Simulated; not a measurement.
# S7EuP2K, a composed functional: a self-consistent calculation at fixed positions

Program: an electronic-structure code (development build), plane waves with its own PAW datasets. The cell is a crystal's, with a point defect. It was generated, and needn't be a real material.

## Input

Lengths are in Å, energies in eV and positions fractional. Keys for the starting density, mixing and convergence are left out.

```yaml
crystal:
  lattice:
    - [4.380398, 4.914421, 0.025385]
    - [4.399457, -4.931448, -0.012624]
    - [0.965781, -0.026739, -6.378731]
  atoms:
    - { symbol: S, position: [0.671817, 0.615719, 0.324363] }
    - { symbol: S, position: [0.359067, 0.282987, 0.71112] }
    - { symbol: S, position: [0.012045, 0.998675, 0.995596] }
    - { symbol: S, position: [0.856609, 0.518099, 0.82349] }
    - { symbol: S, position: [0.452607, 0.136906, 0.188812] }
    - { symbol: S, position: [0.194431, 0.54592, 0.253531] }
    - { symbol: S, position: [0.443917, 0.83286, 0.79764] }
    - { symbol: Eu, position: [0.485354, 0.502242, 0.021319] }
    - { symbol: P, position: [0.952799, 0.649099, 0.092396] }
    - { symbol: P, position: [0.366499, 0.067402, 0.897035] }
    - { symbol: K, position: [0.885769, 0.12172, 0.495086] }
kpoints:
  mp_grid: { grid: [3, 3, 3], shift: [0.5, 0.0, 0.5] }
magnetization:
  spin_polarized: false
scf:
  occupations: { method: cold, width: 0.0235 }
hamiltonian:
  pseudopotentials: { kind: paw }
  xc: { exchange: r2scan, correlation: pbe }
basis:
  ecutwfc: 500
```

## Result

- Free energy: -18181.6015 eV per cell, -1652.8729 eV per atom (its zero depends on the PAW datasets)
- Energy extrapolated to zero smearing: -18181.6015 eV per cell
- Valence electrons: 78
- k-points at the start of the run: 14
- Spin: not polarised

Electrons near each atom are the smooth valence density's integral over a sphere (radii in Å: S 1.32, Eu 1.40, P 1.39, K 1.40). The spheres may overlap, only waves up to 11 Å⁻¹ are summed, and the values aren't ionic charges.

| Atom | Electrons |
|---|---|
| S 1 | 5.36 |
| S 2 | 5.86 |
| S 3 | 5.28 |
| S 4 | 5.40 |
| S 5 | 5.51 |
| S 6 | 5.53 |
| S 7 | 5.80 |
| Eu 8 | 15.09 |
| P 9 | 4.84 |
| P 10 | 6.17 |
| K 11 | 7.79 |

Long-wave Fourier components of the smooth valence density, as its integral over the cell times exp(-iG·r), in electrons:

| h k l | d, Å | Re | Im |
|---|---|---|---|
| 0 1 0 | 6.521 | -11.6 | -2.49 |
| 1 0 0 | 6.503 | -13.0 | -1.92 |
| 0 0 1 | 6.380 | 20.2 | -1.91 |
| 1 -1 0 | 4.923 | 13.9 | -3.31 |
| 0 1 1 | 4.851 | -8.36 | 12.0 |
| 1 0 1 | 4.816 | -11.3 | -8.36 |
| 1 1 0 | 4.341 | 7.07 | -0.59 |
| 1 0 -1 | 4.331 | -14.0 | -6.01 |
| 0 1 -1 | 4.316 | -13.4 | -0.48 |
| 1 -1 -1 | 3.912 | 7.36 | -7.77 |
| 1 -1 1 | 3.883 | 10.3 | -12.3 |
| 1 1 1 | 3.866 | 10.9 | -2.54 |
| 1 1 -1 | 3.365 | -1.63 | 3.62 |
| 0 2 0 | 3.260 | 15.1 | -13.2 |

This state isn't known to be the ground state.
